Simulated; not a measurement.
# C2NdB2Be4O6F2, PBE: a self-consistent calculation at fixed positions

Program: an electronic-structure code (development build), plane waves with its own PAW datasets. The cell is a stack of two films. It was generated, and needn't be a real material.

## Input

Lengths are in Å, energies in eV and positions fractional. Keys for the starting density, mixing and convergence are left out.

```yaml
crystal:
  lattice:
    - [4.272272, 0.033449, 0.014995]
    - [-1.935696, 3.55554, 0.024304]
    - [0.044746, 0.110828, 12.603843]
  atoms:
    - { symbol: C, position: [0.850279, 0.905622, 0.047521] }
    - { symbol: C, position: [0.570117, 0.775537, 0.091037] }
    - { symbol: Nd, position: [0.97418, 0.483383, 0.185428] }
    - { symbol: B, position: [0.828452, 0.647508, 0.739744] }
    - { symbol: B, position: [0.499209, 0.99486, 0.387528] }
    - { symbol: Be, position: [0.486654, 0.979182, 0.78334] }
    - { symbol: Be, position: [0.158423, 0.31469, 0.698079] }
    - { symbol: Be, position: [0.822975, 0.643104, 0.34327] }
    - { symbol: Be, position: [0.165947, 0.324394, 0.431172] }
    - { symbol: O, position: [0.131765, 0.654361, 0.741639] }
    - { symbol: O, position: [0.820608, 0.952645, 0.742513] }
    - { symbol: O, position: [0.524108, 0.32606, 0.740447] }
    - { symbol: O, position: [0.186449, 0.989989, 0.38395] }
    - { symbol: O, position: [0.49607, 0.673948, 0.38266] }
    - { symbol: O, position: [0.797149, 0.289696, 0.385929] }
    - { symbol: F, position: [0.49265, 0.989509, 0.916374] }
    - { symbol: F, position: [0.161951, 0.321959, 0.564176] }
kpoints:
  mp_grid: { grid: [5, 5, 2], shift: [0.5, 0.5, 0.5] }
magnetization:
  spin_polarized: false
scf:
  occupations: { method: fermi_dirac }
  lower_state_search: "off"
hamiltonian:
  pseudopotentials: { kind: paw }
  xc: pbe
basis:
  ecutwfc: 420
```

## Result

- Free energy: -13543.7928 eV per cell, -796.6937 eV per atom (its zero depends on the PAW datasets)
- Energy extrapolated to zero smearing: -13543.5270 eV per cell
- Valence electrons: 86
- k-points at the start of the run: 25
- Spin: not polarised

Electrons near each atom are the smooth valence density's integral over a sphere (radii in Å: C 1.06, Nd 1.40, B 1.15, Be 1.31, O 0.95, F 0.96). The spheres may overlap, only waves up to 11 Å⁻¹ are summed, and the values aren't ionic charges.

| Atom | Electrons |
|---|---|
| C 1 | 4.26 |
| C 2 | 4.38 |
| Nd 3 | 11.64 |
| B 4 | 6.59 |
| B 5 | 6.49 |
| Be 6 | 5.72 |
| Be 7 | 4.80 |
| Be 8 | 5.18 |
| Be 9 | 5.04 |
| O 10 | 6.16 |
| O 11 | 6.18 |
| O 12 | 6.13 |
| O 13 | 6.09 |
| O 14 | 6.15 |
| O 15 | 6.18 |
| F 16 | 6.67 |
| F 17 | 6.76 |

Long-wave Fourier components of the smooth valence density, as its integral over the cell times exp(-iG·r), in electrons:

| h k l | d, Å | Re | Im |
|---|---|---|---|
| 0 0 1 | 12.602 | -7.33 | -0.91 |
| 0 0 2 | 6.301 | -14.5 | 6.67 |
| 0 0 3 | 4.201 | 4.51 | -24.0 |
| 1 0 0 | 3.768 | 2.98 | 1.85 |
| 1 0 1 | 3.624 | -1.24 | 2.38 |
| 1 0 -1 | 3.596 | -6.87 | 13.7 |
| 0 1 0 | 3.570 | -0.54 | 0.31 |
| 1 -1 0 | 3.562 | -8.84 | 5.67 |
| 0 1 1 | 3.451 | 7.42 | 15.0 |
| 1 -1 -1 | 3.431 | -8.19 | -7.24 |
| 1 -1 1 | 3.425 | -5.30 | 3.83 |
| 0 1 -1 | 3.419 | 3.94 | 2.90 |
| 1 0 2 | 3.255 | -7.00 | -19.0 |
| 1 0 -2 | 3.213 | -6.00 | 8.55 |

This state isn't known to be the ground state.
